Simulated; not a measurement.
# La2Si4Al2, r2SCAN: a self-consistent calculation at fixed positions

Program: an electronic-structure code (development build), plane waves with its own PAW datasets. The cell is strained, with displaced atoms. It was generated, and needn't be a real material.

## Input

Lengths are in Å, energies in eV and positions fractional. Keys for the starting density, mixing and convergence are left out.

```yaml
crystal:
  lattice:
    - [2.117376, 3.677968, -0.017851]
    - [-2.108787, 3.673009, -0.032472]
    - [0.039854, -0.079193, 11.532204]
  atoms:
    - { symbol: La, position: [0.956553, 0.04624, 0.187315] }
    - { symbol: La, position: [0.020755, 0.004133, 0.814605] }
    - { symbol: Si, position: [0.326401, 0.345232, 0.986218] }
    - { symbol: Si, position: [0.657203, 0.694551, 0.00717] }
    - { symbol: Si, position: [0.318604, 0.351863, 0.350565] }
    - { symbol: Si, position: [0.68359, 0.645582, 0.626573] }
    - { symbol: Al, position: [0.341378, 0.354383, 0.588175] }
    - { symbol: Al, position: [0.694174, 0.643402, 0.414783] }
kpoints:
  mp_grid: { grid: [5, 5, 2], shift: [0.0, 0.5, 0.0] }
magnetization:
  spin_polarized: false
scf:
  occupations: { method: fermi_dirac, width: 0.0478 }
  lower_state_search: "off"
hamiltonian:
  pseudopotentials: { kind: paw }
  xc: r2scan
basis:
  ecutwfc: 500
```

## Result

- Free energy: -16170.4866 eV per cell, -2021.3108 eV per atom (its zero depends on the PAW datasets)
- Energy extrapolated to zero smearing: -16170.4773 eV per cell
- Valence electrons: 44
- k-points at the start of the run: 26
- Spin: not polarised

Electrons near each atom are the smooth valence density's integral over a sphere (radii in Å: La 1.40, Si 1.40, Al 1.40). The spheres may overlap, only waves up to 11 Å⁻¹ are summed, and the values aren't ionic charges.

| Atom | Electrons |
|---|---|
| La 1 | 8.21 |
| La 2 | 8.20 |
| Si 3 | 3.44 |
| Si 4 | 3.43 |
| Si 5 | 3.45 |
| Si 6 | 3.54 |
| Al 7 | 2.13 |
| Al 8 | 2.15 |

Long-wave Fourier components of the smooth valence density, as the integral over the cell of the density times exp(-iG·r), in electrons:

| h k l | d, Å | Re | Im |
|---|---|---|---|
| 0 0 1 | 11.531 | 5.89 | -0.21 |
| 0 0 2 | 5.766 | -4.63 | 0.21 |
| 0 0 3 | 3.844 | -3.62 | 1.16 |
| 1 1 0 | 3.675 | 6.22 | -0.73 |
| 1 0 0 | 3.667 | 6.36 | 0.77 |
| 0 1 0 | 3.660 | 5.52 | -1.50 |
| 1 1 -1 | 3.516 | 1.93 | -0.15 |
| 0 1 -1 | 3.501 | 6.97 | -0.74 |
| 1 0 -1 | 3.496 | 3.12 | -0.14 |
| 1 0 1 | 3.494 | 4.26 | -0.01 |
| 1 1 1 | 3.488 | 5.63 | -0.05 |
| 0 1 1 | 3.476 | 2.24 | -0.39 |
| 1 1 -2 | 3.119 | -6.02 | 0.33 |
| 0 1 -2 | 3.108 | -7.53 | 1.22 |

This state isn't known to be the ground state.
